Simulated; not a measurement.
# Ce4Ag2Zn10, r2SCAN: a self-consistent calculation at fixed positions

Program: an electronic-structure code (development build), plane waves with its own PAW datasets. The cell is a known structure type with other elements put in, then strained and with its atoms displaced. It was generated, and needn't be a real material.

## Input

Lengths are in Å, energies in eV and positions fractional. Keys for the starting density, mixing and convergence are left out.

```yaml
crystal:
  lattice:
    - [4.418064, -0.042411, -0.025352]
    - [2.287354, -8.11824, 0.039001]
    - [0.051236, 0.056553, -9.210393]
  atoms:
    - { symbol: Ce, position: [0.782416, 0.422325, 0.757337] }
    - { symbol: Ce, position: [0.188176, 0.586098, 0.258382] }
    - { symbol: Ce, position: [5.4e-05, 0.008859, 0.004439] }
    - { symbol: Ce, position: [0.988915, 0.008604, 0.49966] }
    - { symbol: Ag, position: [0.4147, 0.111706, 0.753901] }
    - { symbol: Ag, position: [0.544413, 0.901473, 0.238016] }
    - { symbol: Zn, position: [0.181569, 0.628077, 0.884305] }
    - { symbol: Zn, position: [0.82927, 0.355585, 0.377351] }
    - { symbol: Zn, position: [0.789524, 0.35861, 0.115069] }
    - { symbol: Zn, position: [0.203541, 0.62977, 0.613535] }
    - { symbol: Zn, position: [0.334455, 0.30857, 0.985136] }
    - { symbol: Zn, position: [0.674779, 0.692426, 0.480704] }
    - { symbol: Zn, position: [0.654959, 0.690629, 0.008955] }
    - { symbol: Zn, position: [0.36832, 0.30962, 0.517373] }
    - { symbol: Zn, position: [0.594173, 0.792756, 0.749788] }
    - { symbol: Zn, position: [0.41018, 0.212888, 0.248947] }
kpoints:
  mp_grid: { grid: [4, 3, 2], shift: [0.0, 0.0, 0.0] }
magnetization:
  spin_polarized: false
scf:
  occupations: { method: fermi_dirac }
  lower_state_search: standard
hamiltonian:
  pseudopotentials: { kind: paw }
  xc: r2scan
basis:
  ecutwfc: 500
```

## Result

- Free energy: -74826.9307 eV per cell, -4676.6832 eV per atom (its zero depends on the PAW datasets)
- Energy extrapolated to zero smearing: -74826.4647 eV per cell
- Valence electrons: 206
- k-points at the start of the run: 14
- Spin: not polarised

Electrons near each atom are the smooth valence density's integral over a sphere (radii in Å: Ce 1.40, Ag 1.40, Zn 1.40). The spheres may overlap, only waves up to 11 Å⁻¹ are summed, and the values aren't ionic charges.

| Atom | Electrons |
|---|---|
| Ce 1 | 9.31 |
| Ce 2 | 9.28 |
| Ce 3 | 9.21 |
| Ce 4 | 9.20 |
| Ag 5 | 18.19 |
| Ag 6 | 18.16 |
| Zn 7 | 11.45 |
| Zn 8 | 11.46 |
| Zn 9 | 11.48 |
| Zn 10 | 11.42 |
| Zn 11 | 11.44 |
| Zn 12 | 11.37 |
| Zn 13 | 11.40 |
| Zn 14 | 11.39 |
| Zn 15 | 11.31 |
| Zn 16 | 11.42 |

Long-wave Fourier components of the smooth valence density, as its integral over the cell times exp(-iG·r), in electrons:

| h k l | d, Å | Re | Im |
|---|---|---|---|
| 0 0 1 | 9.209 | 2.15 | -0.43 |
| 0 1 0 | 8.095 | -9.77 | -3.21 |
| 0 1 -1 | 6.119 | 10.2 | 1.37 |
| 0 1 1 | 6.042 | -8.20 | -2.21 |
| 0 0 2 | 4.605 | -7.66 | 0.48 |
| 1 1 0 | 4.283 | -31.4 | -0.32 |
| 1 0 0 | 4.241 | -34.0 | -1.50 |
| 0 2 0 | 4.048 | -23.3 | -2.26 |
| 0 1 -2 | 4.024 | -20.0 | 4.00 |
| 0 1 2 | 3.981 | -19.4 | -2.30 |
| 1 1 1 | 3.895 | -9.03 | -3.74 |
| 1 0 1 | 3.873 | 14.2 | -0.55 |
| 1 1 -1 | 3.872 | 5.74 | -1.05 |
| 1 0 -1 | 3.831 | -17.3 | 0.16 |

This state isn't known to be the ground state.
